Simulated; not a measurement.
# CSnH4Cl2, r2SCAN: a self-consistent calculation at fixed positions

Program: an electronic-structure code (development build), plane waves with its own PAW datasets. The system is an isolated atom, molecule or cluster in a periodic box.

## Input

Lengths are in Å, energies in eV and positions fractional. Keys for the starting density, mixing and convergence are left out.

```yaml
crystal:
  lattice:
    - [11.607071, 0.0, 0.0]
    - [0.0, 12.400232, 0.0]
    - [0.0, 0.0, 12.406019]
  atoms:
    - { symbol: C, position: [0.488582982, 0.407884051, 0.594062929] }
    - { symbol: Sn, position: [0.532025483, 0.484399214, 0.443751948] }
    - { symbol: H, position: [0.571971511, 0.404446186, 0.653183084] }
    - { symbol: H, position: [0.454970941, 0.346978759, 0.600469249] }
    - { symbol: H, position: [0.438789412, 0.469610562, 0.649480624] }
    - { symbol: Cl, position: [0.622158244, 0.653021241, 0.458721975] }
    - { symbol: H, position: [0.629310689, 0.386852462, 0.388222291] }
    - { symbol: Cl, position: [0.370689311, 0.506469101, 0.346816916] }
kpoints:
  mp_grid: { grid: [1, 1, 1], shift: [0.0, 0.0, 0.0] }
magnetization:
  spin_polarized: false
scf:
  occupations: { method: fermi_dirac }
  lower_state_search: "off"
hamiltonian:
  pseudopotentials: { kind: paw }
  xc: r2scan
basis:
  ecutwfc: 500
```

## Result

- Free energy: -8521.9394 eV per cell, -1065.2424 eV per atom (its zero depends on the PAW datasets)
- Energy extrapolated to zero smearing: -8521.9394 eV per cell
- Valence electrons: 36
- k-points at the start of the run: 1
- Spin: not polarised

Electrons near each atom are the smooth valence density's integral over a sphere (radii in Å: C 1.06, Sn 1.40, H 0.66, Cl 1.28). The spheres may overlap, only waves up to 11 Å⁻¹ are summed, and the values aren't ionic charges.

| Atom | Electrons |
|---|---|
| C 1 | 4.48 |
| Sn 2 | 12.45 |
| H 3 | 0.74 |
| H 4 | 1.24 |
| H 5 | 0.77 |
| Cl 6 | 6.21 |
| H 7 | 0.63 |
| Cl 8 | 6.28 |

Long-wave Fourier components of the smooth valence density, as its integral over the cell times exp(-iG·r), in electrons:

| h k l | d, Å | Re | Im |
|---|---|---|---|
| 0 0 1 | 12.406 | -28.8 | -8.30 |
| 0 1 0 | 12.400 | -30.2 | 0.32 |
| 1 0 0 | 11.607 | -29.6 | 2.66 |
| 0 1 1 | 8.770 | 26.8 | 6.77 |
| 0 1 -1 | 8.770 | 20.9 | -8.69 |
| 1 0 1 | 8.476 | 22.9 | 1.42 |
| 1 0 -1 | 8.476 | 25.2 | -9.77 |
| 1 1 0 | 8.474 | 22.1 | 0.50 |
| 1 -1 0 | 8.474 | 28.2 | -1.58 |
| 1 1 1 | 6.997 | -18.1 | -3.25 |
| 1 1 -1 | 6.997 | -16.5 | 6.91 |
| 1 -1 1 | 6.997 | -19.1 | -3.17 |
| 1 -1 -1 | 6.997 | -27.4 | 8.23 |
| 0 0 2 | 6.203 | 13.4 | 11.4 |

This state isn't known to be the ground state.
